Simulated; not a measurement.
# Co5La, a composed functional: a self-consistent calculation at fixed positions

Program: an electronic-structure code (development build), plane waves with its own PAW datasets. The cell is a known structure type with other elements put in, then strained and with its atoms displaced. It was generated, and needn't be a real material.

## Input

Lengths are in Å, energies in eV and positions fractional. Keys for the starting density, mixing and convergence are left out.

```yaml
crystal:
  lattice:
    - [5.004445, -0.059542, -0.035921]
    - [-2.553788, 4.438819, 0.056079]
    - [-0.028914, 0.03543, 4.09655]
  atoms:
    - { symbol: Co, position: [0.346352, 0.672347, 0.001138] }
    - { symbol: Co, position: [0.708096, 0.342219, 0.999209] }
    - { symbol: Co, position: [0.53945, 0.001858, 0.520305] }
    - { symbol: Co, position: [0.566321, 0.567243, 0.504594] }
    - { symbol: Co, position: [0.030676, 0.506789, 0.498494] }
    - { symbol: La, position: [0.027443, 0.046453, 0.98853] }
kpoints:
  mp_grid: { grid: [4, 4, 5], shift: [0.5, 0.0, 0.0] }
magnetization:
  spin_polarized: false
scf:
  occupations: { method: fermi_dirac }
  lower_state_search: "off"
hamiltonian:
  pseudopotentials: { kind: paw }
  xc:
    exchange: { pbe: { weight: 1.0, kappa: 0.903, mu: 0.2071 } }
    correlation: { pbe: { weight: 1.0, beta: 0.0567 } }
basis:
  ecutwfc: 420
```

## Result

- Free energy: -31865.9908 eV per cell, -5310.9985 eV per atom (its zero depends on the PAW datasets)
- Energy extrapolated to zero smearing: -31865.7444 eV per cell
- Valence electrons: 96
- k-points at the start of the run: 40
- Spin: not polarised

Electrons near each atom are the smooth valence density's integral over a sphere (radii in Å: Co 1.39, La 1.40). The spheres may overlap, only waves up to 11 Å⁻¹ are summed, and the values aren't ionic charges.

| Atom | Electrons |
|---|---|
| Co 1 | 16.80 |
| Co 2 | 16.74 |
| Co 3 | 16.80 |
| Co 4 | 16.75 |
| Co 5 | 16.82 |
| La 6 | 8.37 |

Long-wave Fourier components of the smooth valence density, as its integral over the cell times exp(-iG·r), in electrons:

| h k l | d, Å | Re | Im |
|---|---|---|---|
| 0 1 0 | 4.408 | -21.9 | 5.22 |
| 1 -1 0 | 4.396 | -23.9 | 8.60 |
| 1 0 0 | 4.308 | -18.8 | 7.65 |
| 0 0 1 | 4.096 | -7.98 | 2.53 |
| 1 -1 -1 | 3.028 | 2.14 | -1.83 |
| 0 1 1 | 3.026 | 2.75 | -4.50 |
| 0 1 -1 | 2.975 | 2.46 | -7.78 |
| 1 0 -1 | 2.974 | 5.35 | -2.92 |
| 1 -1 1 | 2.966 | 1.47 | -3.41 |
| 1 0 1 | 2.963 | 4.02 | -6.27 |
| 1 -2 0 | 2.560 | 15.2 | -4.12 |
| 1 1 0 | 2.508 | 10.1 | -8.95 |
| 2 -1 0 | 2.502 | 13.0 | -3.64 |
| 0 2 0 | 2.204 | 19.1 | -8.94 |

This state isn't known to be the ground state.
